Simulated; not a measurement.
# H3CaNi, PBE: a self-consistent calculation at fixed positions

Program: an electronic-structure code (development build), plane waves with its own PAW datasets. The cell is a crystal's, with a point defect. It was generated, and needn't be a real material.

## Input

Lengths are in Å, energies in eV and positions fractional. Keys for the starting density, mixing and convergence are left out.

```yaml
crystal:
  lattice:
    - [3.611488, 0.053225, -0.077085]
    - [0.053225, 3.378714, -0.070349]
    - [-0.077085, -0.070349, 3.432584]
  atoms:
    - { symbol: H, position: [0.481307, 0.981489, 0.981861] }
    - { symbol: H, position: [0.997619, 0.532285, 0.015003] }
    - { symbol: H, position: [0.018652, 0.006585, 0.504218] }
    - { symbol: Ca, position: [0.497982, 0.501829, 0.504229] }
    - { symbol: Ni, position: [0.015481, 0.997728, 0.020698] }
kpoints:
  mp_grid: { grid: [5, 5, 5], shift: [0.0, 0.0, 0.5] }
magnetization:
  spin_polarized: false
scf:
  occupations: { method: fermi_dirac }
  lower_state_search: "off"
hamiltonian:
  pseudopotentials: { kind: paw }
  xc: pbe
basis:
  ecutwfc: 420
```

## Result

- Free energy: -7706.2817 eV per cell, -1541.2563 eV per atom (its zero depends on the PAW datasets)
- Energy extrapolated to zero smearing: -7706.2634 eV per cell
- Valence electrons: 31
- k-points at the start of the run: 63
- Spin: not polarised

Electrons near each atom are the smooth valence density's integral over a sphere (radii in Å: H 0.66, Ca 1.40, Ni 1.38). The spheres may overlap, only waves up to 11 Å⁻¹ are summed, and the values aren't ionic charges.

| Atom | Electrons |
|---|---|
| H 1 | 0.69 |
| H 2 | 0.71 |
| H 3 | 0.70 |
| Ca 4 | 8.63 |
| Ni 5 | 18.12 |

Long-wave Fourier components of the smooth valence density, as its integral over the cell times exp(-iG·r), in electrons:

| h k l | d, Å | Re | Im |
|---|---|---|---|
| 1 0 0 | 3.608 | 8.97 | -1.71 |
| 0 0 1 | 3.428 | 8.83 | -1.69 |
| 0 1 0 | 3.376 | 8.97 | 0.50 |
| 1 0 -1 | 2.540 | 16.6 | 0.71 |
| 1 1 0 | 2.502 | 16.4 | -1.14 |
| 0 1 -1 | 2.455 | 16.1 | 1.92 |
| 1 0 1 | 2.434 | 15.8 | -2.91 |
| 1 -1 0 | 2.430 | 16.0 | -1.43 |
| 0 1 1 | 2.358 | 15.7 | -1.20 |
| 1 1 -1 | 2.081 | 5.55 | 0.47 |
| 1 -1 1 | 1.982 | 5.19 | -2.56 |
| 1 -1 -1 | 1.982 | 5.52 | -0.07 |
| 1 1 1 | 1.966 | 5.30 | -2.04 |
| 2 0 0 | 1.804 | 13.4 | -1.76 |

This state isn't known to be the ground state.
